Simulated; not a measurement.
# Pt4Gd2Mn2, PBE: a self-consistent calculation at fixed positions

Program: an electronic-structure code (development build), plane waves with its own PAW datasets. The cell is a known structure type with other elements put in, at an estimated volume. It was generated, and needn't be a real material.

## Input

Lengths are in Å, energies in eV and positions fractional. Keys for the starting density, mixing and convergence are left out.

```yaml
crystal:
  lattice:
    - [2.17944817, 3.77491413, 0.0]
    - [-2.17944817, 3.77491413, 0.0]
    - [0.0, 0.0, 8.72067938]
  atoms:
    - { symbol: Pt, position: [0.3333, 0.3334, 0.586] }
    - { symbol: Pt, position: [0.6666, 0.6667, 0.086] }
    - { symbol: Pt, position: [0.3333, 0.3334, 0.914] }
    - { symbol: Pt, position: [0.6667, 0.6667, 0.414] }
    - { symbol: Gd, position: [0.3333, 0.3334, 0.25] }
    - { symbol: Gd, position: [0.6666, 0.6667, 0.75] }
    - { symbol: Mn, position: [0.0, 0.0, 0.0] }
    - { symbol: Mn, position: [0.0, 0.0, 0.5] }
kpoints:
  mp_grid: { grid: [5, 5, 2], shift: [0.0, 0.0, 0.0] }
magnetization:
  spin_polarized: true
scf:
  occupations: { method: fermi_dirac, width: 0.1012 }
hamiltonian:
  pseudopotentials: { kind: paw }
  xc: pbe
basis:
  ecutwfc: 420
```

## Result

- Free energy: -76559.7755 eV per cell, -9569.9719 eV per atom (its zero depends on the PAW datasets)
- Energy extrapolated to zero smearing: -76559.6717 eV per cell
- Valence electrons: 138
- k-points at the start of the run: 26
- Spin: collinear
- Total spin moment of the cell: about -5.7 μB

Electrons near each atom are the smooth valence density's integral over a sphere (radii in Å: Pt 1.40, Gd 1.40, Mn 1.40). The spheres may overlap, only waves up to 11 Å⁻¹ are summed, and the values aren't ionic charges. The spin moments are the program's own, from other spheres that don't overlap.

| Atom | Electrons | Spin moment, μB |
|---|---|---|
| Pt 1 | 17.17 | 0.17 |
| Pt 2 | 17.17 | 0.17 |
| Pt 3 | 17.17 | 0.17 |
| Pt 4 | 17.17 | 0.17 |
| Gd 5 | 15.90 | -6.95 |
| Gd 6 | 15.90 | -6.95 |
| Mn 7 | 14.43 | 3.70 |
| Mn 8 | 14.43 | 3.70 |

Long-wave Fourier components of the smooth valence density, as its integral over the cell times exp(-iG·r), in electrons:

| h k l | d, Å | Re | Im |
|---|---|---|---|
| 0 0 2 | 4.360 | 24.2 | 0.00 |
| 0 1 0 | 3.775 | -15.0 | 0.01 |
| 1 0 0 | 3.775 | -15.0 | -0.01 |
| 1 1 0 | 3.775 | -15.0 | 0.00 |
| 0 1 1 | 3.464 | 1.61 | 0.00 |
| 0 1 -1 | 3.464 | -1.61 | 0.00 |
| 1 0 1 | 3.464 | 1.61 | -0.01 |
| 1 0 -1 | 3.464 | -1.62 | 0.00 |
| 1 1 1 | 3.464 | -1.60 | 0.00 |
| 1 1 -1 | 3.464 | 1.61 | -0.01 |
| 0 1 2 | 2.854 | 20.3 | 0.00 |
| 0 1 -2 | 2.854 | 20.3 | 0.00 |
| 1 0 2 | 2.854 | 20.3 | 0.01 |
| 1 0 -2 | 2.854 | 20.3 | 0.00 |

This state isn't known to be the ground state.
